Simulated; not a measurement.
# Cl2B2N2H10, PBE: a self-consistent calculation at fixed positions

Program: an electronic-structure code (development build), plane waves with its own PAW datasets. The cell is strained, with displaced atoms. It was generated, and needn't be a real material.

## Input

Lengths are in Å, energies in eV and positions fractional. Keys for the starting density, mixing and convergence are left out.

```yaml
crystal:
  lattice:
    - [3.403193, 2.95949, 0.057966]
    - [3.395851, -2.951181, 0.019495]
    - [-0.095818, -0.053854, -8.22627]
  atoms:
    - { symbol: Cl, position: [0.657057, 0.34601, 0.154729] }
    - { symbol: Cl, position: [0.346837, 0.651216, 0.655681] }
    - { symbol: B, position: [0.850824, 0.144857, 0.973158] }
    - { symbol: B, position: [0.142137, 0.856322, 0.473618] }
    - { symbol: "N", position: [0.101675, 0.896866, 0.047772] }
    - { symbol: "N", position: [0.90001, 0.103903, 0.54818] }
    - { symbol: H, position: [0.968934, 0.315728, 0.907528] }
    - { symbol: H, position: [0.032485, 0.683028, 0.407311] }
    - { symbol: H, position: [0.685331, 0.029538, 0.905525] }
    - { symbol: H, position: [0.316682, 0.973775, 0.407068] }
    - { symbol: H, position: [0.212126, 0.784112, 0.950919] }
    - { symbol: H, position: [0.793286, 0.213159, 0.451862] }
    - { symbol: H, position: [0.009818, 0.74074, 0.117094] }
    - { symbol: H, position: [0.987204, 0.259127, 0.618714] }
    - { symbol: H, position: [0.253753, 0.988318, 0.116162] }
    - { symbol: H, position: [0.74475, 0.011901, 0.613916] }
kpoints:
  mp_grid: { grid: [4, 4, 3], shift: [0.5, 0.0, 0.0] }
magnetization:
  spin_polarized: false
scf:
  occupations: { method: fermi_dirac }
  lower_state_search: "off"
hamiltonian:
  pseudopotentials: { kind: paw }
  xc: pbe
basis:
  ecutwfc: 420
```

## Result

- Free energy: -3404.6614 eV per cell, -212.7913 eV per atom (its zero depends on the PAW datasets)
- Energy extrapolated to zero smearing: -3404.6614 eV per cell
- Valence electrons: 40
- k-points at the start of the run: 24
- Spin: not polarised

Electrons near each atom are the smooth valence density's integral over a sphere (radii in Å: Cl 1.28, B 1.15, N 1.02, H 0.66). The spheres may overlap, only waves up to 11 Å⁻¹ are summed, and the values aren't ionic charges.

| Atom | Electrons |
|---|---|
| Cl 1 | 6.31 |
| Cl 2 | 6.30 |
| B 3 | 3.79 |
| B 4 | 3.78 |
| N 5 | 5.57 |
| N 6 | 5.61 |
| H 7 | 0.85 |
| H 8 | 0.88 |
| H 9 | 0.88 |
| H 10 | 0.84 |
| H 11 | 0.90 |
| H 12 | 0.96 |
| H 13 | 0.90 |
| H 14 | 0.95 |
| H 15 | 0.97 |
| H 16 | 0.93 |

Long-wave Fourier components of the smooth valence density, as its integral over the cell times exp(-iG·r), in electrons:

| h k l | d, Å | Re | Im |
|---|---|---|---|
| 0 0 1 | 8.224 | 0.03 | 0.05 |
| 1 0 0 | 4.465 | 6.24 | 0.09 |
| 0 1 0 | 4.455 | 5.97 | -0.10 |
| 0 0 2 | 4.112 | 9.50 | -11.1 |
| 1 0 -1 | 3.966 | -2.96 | 2.18 |
| 0 1 -1 | 3.926 | 2.81 | -1.79 |
| 0 1 1 | 3.909 | -2.77 | -1.90 |
| 1 0 1 | 3.884 | 2.80 | 1.93 |
| 1 1 0 | 3.399 | 19.4 | -0.03 |
| 1 1 -1 | 3.167 | 0.10 | 0.03 |
| 1 1 1 | 3.116 | -0.03 | 0.12 |
| 1 0 -2 | 3.063 | 8.36 | -1.12 |
| 0 1 -2 | 3.030 | 8.32 | -1.31 |
| 0 1 2 | 3.014 | 8.18 | 1.22 |

This state isn't known to be the ground state.
